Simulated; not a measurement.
# AuF5Cu, PBE: a self-consistent calculation at fixed positions

Program: an electronic-structure code (development build), plane waves with its own PAW datasets. The cell is strained, with displaced atoms. It was generated, and needn't be a real material.

## Input

Lengths are in Å, energies in eV and positions fractional. Keys for the starting density, mixing and convergence are left out.

```yaml
crystal:
  lattice:
    - [5.565868, -0.005192, 0.02574]
    - [0.027654, 5.007959, 0.009585]
    - [-0.550979, -1.116645, 3.495018]
  atoms:
    - { symbol: Au, position: [0.991842, 0.00309, 0.034592] }
    - { symbol: F, position: [0.142506, 0.293301, 0.80982] }
    - { symbol: F, position: [0.839393, 0.729746, 0.213145] }
    - { symbol: F, position: [0.516011, 0.511838, 0.52049] }
    - { symbol: F, position: [0.687254, 0.142635, 0.891894] }
    - { symbol: F, position: [0.29882, 0.856386, 0.150156] }
    - { symbol: Cu, position: [0.477086, 0.51224, 0.001009] }
kpoints:
  mp_grid: { grid: [3, 4, 5], shift: [0.0, 0.5, 0.5] }
magnetization:
  spin_polarized: false
scf:
  occupations: { method: fermi_dirac }
  lower_state_search: "off"
hamiltonian:
  pseudopotentials: { kind: paw }
  xc: pbe
basis:
  ecutwfc: 420
```

## Result

- Free energy: -23810.8256 eV per cell, -3401.5465 eV per atom (its zero depends on the PAW datasets)
- Energy extrapolated to zero smearing: -23810.7746 eV per cell
- Valence electrons: 73
- k-points at the start of the run: 30
- Spin: not polarised

Electrons near each atom are the smooth valence density's integral over a sphere (radii in Å: Au 1.40, F 0.96, Cu 1.40). The spheres may overlap, only waves up to 11 Å⁻¹ are summed, and the values aren't ionic charges.

| Atom | Electrons |
|---|---|
| Au 1 | 18.17 |
| F 2 | 6.64 |
| F 3 | 6.67 |
| F 4 | 6.71 |
| F 5 | 6.72 |
| F 6 | 6.74 |
| Cu 7 | 18.85 |

Long-wave Fourier components of the smooth valence density, as its integral over the cell times exp(-iG·r), in electrons:

| h k l | d, Å | Re | Im |
|---|---|---|---|
| 1 0 0 | 5.503 | -4.43 | -0.73 |
| 0 1 0 | 4.773 | -2.37 | 1.64 |
| 1 -1 0 | 3.681 | 31.1 | 4.78 |
| 1 1 0 | 3.535 | 29.4 | 0.87 |
| 0 0 1 | 3.500 | 33.3 | -3.39 |
| 0 1 -1 | 3.346 | -9.87 | 3.63 |
| 1 0 -1 | 3.176 | 0.89 | 1.12 |
| 1 1 -1 | 3.016 | 23.4 | 5.67 |
| 1 0 1 | 2.772 | 2.23 | -4.18 |
| 2 0 0 | 2.752 | 17.8 | 2.92 |
| 1 -1 1 | 2.724 | 4.76 | 2.74 |
| 0 1 1 | 2.486 | 18.6 | -4.53 |
| 2 -1 0 | 2.427 | 2.05 | -1.15 |
| 0 2 0 | 2.387 | 15.8 | -1.77 |

This state isn't known to be the ground state.
